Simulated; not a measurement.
# La2V2O6, PBE +U: a self-consistent calculation at fixed positions

Program: an electronic-structure code (development build), plane waves with its own PAW datasets. The cell is a known structure type with other elements put in, at an estimated volume. It was generated, and needn't be a real material.

## Input

Lengths are in Å, energies in eV and positions fractional. Keys for the starting density, mixing and convergence are left out.

```yaml
crystal:
  lattice:
    - [2.81010653, 1.62241426, 4.55404587]
    - [-2.81010653, 1.62241426, 4.55404587]
    - [0.0, -3.24482852, 4.55404587]
  atoms:
    - { symbol: La, position: [0.25, 0.25, 0.25] }
    - { symbol: La, position: [0.75, 0.75, 0.75] }
    - { symbol: V, position: [0.0, 0.0, 0.0], spin: 2.0 }
    - { symbol: V, position: [0.5, 0.5, 0.5], spin: -2.0 }
    - { symbol: O, position: [0.30786, 0.19204, 0.75] }
    - { symbol: O, position: [0.75, 0.30786, 0.19204] }
    - { symbol: O, position: [0.19204, 0.75, 0.30786] }
    - { symbol: O, position: [0.69214, 0.80796, 0.25] }
    - { symbol: O, position: [0.25, 0.69214, 0.80796] }
    - { symbol: O, position: [0.80796, 0.25, 0.69214] }
kpoints:
  mp_grid: { grid: [4, 4, 4], shift: [0.0, 0.0, 0.0] }
magnetization:
  spin_polarized: true
scf:
  occupations: { method: gaussian, width: 0.076 }
hamiltonian:
  pseudopotentials: { kind: paw }
  xc: pbe
  hubbard:
    projectors: all-electron-ortho-atomic
    sites: [{ species: V, l: d, u_eff: 1.04 }, { species: O, l: p, u_eff: 0.0 }]
    v: [{ species: [V, O], l: [d, p], v: 1.39, r_cut: 2.41 }]
basis:
  ecutwfc: 420
```

## Result

- Free energy: -21744.6404 eV per cell, -2174.4640 eV per atom (its zero depends on the PAW datasets)
- Energy extrapolated to zero smearing: -21744.6399 eV per cell
- Valence electrons: 84
- k-points at the start of the run: 36 (the crystal's symmetry wasn't imposed)
- Spin: collinear
- Total spin moment of the cell: about 0.0 μB

Electrons near each atom are the smooth valence density's integral over a sphere (radii in Å: La 1.40, V 1.40, O 0.95). The spheres may overlap, only waves up to 11 Å⁻¹ are summed, and the values aren't ionic charges. The spin moments are the program's own, from other spheres that don't overlap.

| Atom | Electrons | Spin moment, μB |
|---|---|---|
| La 1 | 8.15 | 0.00 |
| La 2 | 8.15 | 0.00 |
| V 3 | 12.93 | 1.31 |
| V 4 | 12.93 | -1.31 |
| O 5 | 5.70 | 0.01 |
| O 6 | 5.70 | 0.00 |
| O 7 | 5.70 | -0.01 |
| O 8 | 5.70 | 0.01 |
| O 9 | 5.70 | 0.00 |
| O 10 | 5.70 | -0.01 |

Long-wave Fourier components of the smooth valence density, as the integral over the cell of the density times exp(-iG·r), in electrons:

| h k l | d, Å | Re | Im |
|---|---|---|---|
| 0 1 0 | 4.585 | -0.02 | 0.00 |
| 0 0 1 | 4.585 | 0.04 | 0.00 |
| 1 1 1 | 4.554 | 0.02 | 0.00 |
| 0 1 1 | 3.964 | 16.8 | 0.00 |
| 1 0 1 | 3.964 | 16.8 | 0.00 |
| 1 1 0 | 3.964 | 16.8 | 0.00 |
| 1 -1 0 | 2.810 | 13.3 | 0.00 |
| 0 1 -1 | 2.810 | 13.3 | 0.00 |
| 1 0 -1 | 2.810 | 13.3 | 0.00 |
| 1 2 1 | 2.796 | 15.4 | 0.00 |
| 2 1 1 | 2.796 | 15.3 | 0.00 |
| 1 1 2 | 2.796 | 15.4 | 0.00 |
| 1 -1 1 | 2.396 | -0.08 | 0.00 |
| 1 1 -1 | 2.396 | 0.07 | 0.00 |

This state isn't known to be the ground state.
